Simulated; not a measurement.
# CdAg2, r2SCAN: a self-consistent calculation at fixed positions

Program: an electronic-structure code (development build), plane waves with its own PAW datasets. The cell is a known structure type with other elements put in, at an estimated volume, with no exact symmetry. It was generated, and needn't be a real material.

## Input

Lengths are in Å, energies in eV and positions fractional. Keys for the starting density, mixing and convergence are left out.

```yaml
crystal:
  lattice:
    - [2.35255179, 4.06504418, 0.00305426]
    - [-2.37351757, 4.07714804, -0.00403528]
    - [0.00491601, -0.00039221, 3.27041692]
  atoms:
    - { symbol: Cd, position: [0.97925, 0.052873, 0.955114] }
    - { symbol: Ag, position: [0.333496, 0.345473, 0.512337] }
    - { symbol: Ag, position: [0.687239, 0.675962, 0.500833] }
kpoints:
  mp_grid: { grid: [5, 5, 6], shift: [0.0, 0.0, 0.5] }
magnetization:
  spin_polarized: false
scf:
  occupations: { method: cold, width: 0.0488 }
  lower_state_search: "off"
hamiltonian:
  pseudopotentials: { kind: paw }
  xc: r2scan
basis:
  ecutwfc: 500
```

## Result

- Free energy: -23475.7005 eV per cell, -7825.2335 eV per atom (its zero depends on the PAW datasets)
- Energy extrapolated to zero smearing: -23475.7005 eV per cell
- Valence electrons: 58
- k-points at the start of the run: 75
- Spin: not polarised

Electrons near each atom are the smooth valence density's integral over a sphere (radii in Å: Cd 1.40, Ag 1.40). The spheres may overlap, only waves up to 11 Å⁻¹ are summed, and the values aren't ionic charges.

| Atom | Electrons |
|---|---|
| Cd 1 | 18.62 |
| Ag 2 | 18.06 |
| Ag 3 | 18.05 |

Long-wave Fourier components of the smooth valence density, as its integral over the cell times exp(-iG·r), in electrons:

| h k l | d, Å | Re | Im |
|---|---|---|---|
| 0 1 0 | 4.096 | -0.28 | -4.16 |
| 1 0 0 | 4.078 | 2.39 | 2.94 |
| 1 1 0 | 4.071 | -0.82 | -1.00 |
| 0 0 1 | 3.270 | -13.1 | 5.09 |
| 0 1 -1 | 2.559 | 20.3 | -7.14 |
| 1 0 1 | 2.554 | 21.3 | 3.65 |
| 0 1 1 | 2.552 | 23.7 | -1.88 |
| 1 1 -1 | 2.550 | 23.2 | -6.68 |
| 1 1 1 | 2.549 | 23.0 | -1.02 |
| 1 0 -1 | 2.548 | 20.8 | -2.01 |
| 1 -1 0 | 2.363 | 30.3 | 4.99 |
| 1 2 0 | 2.359 | 29.5 | -9.68 |
| 2 1 0 | 2.348 | 30.8 | -4.75 |
| 0 2 0 | 2.048 | -0.78 | -4.77 |

This state isn't known to be the ground state.
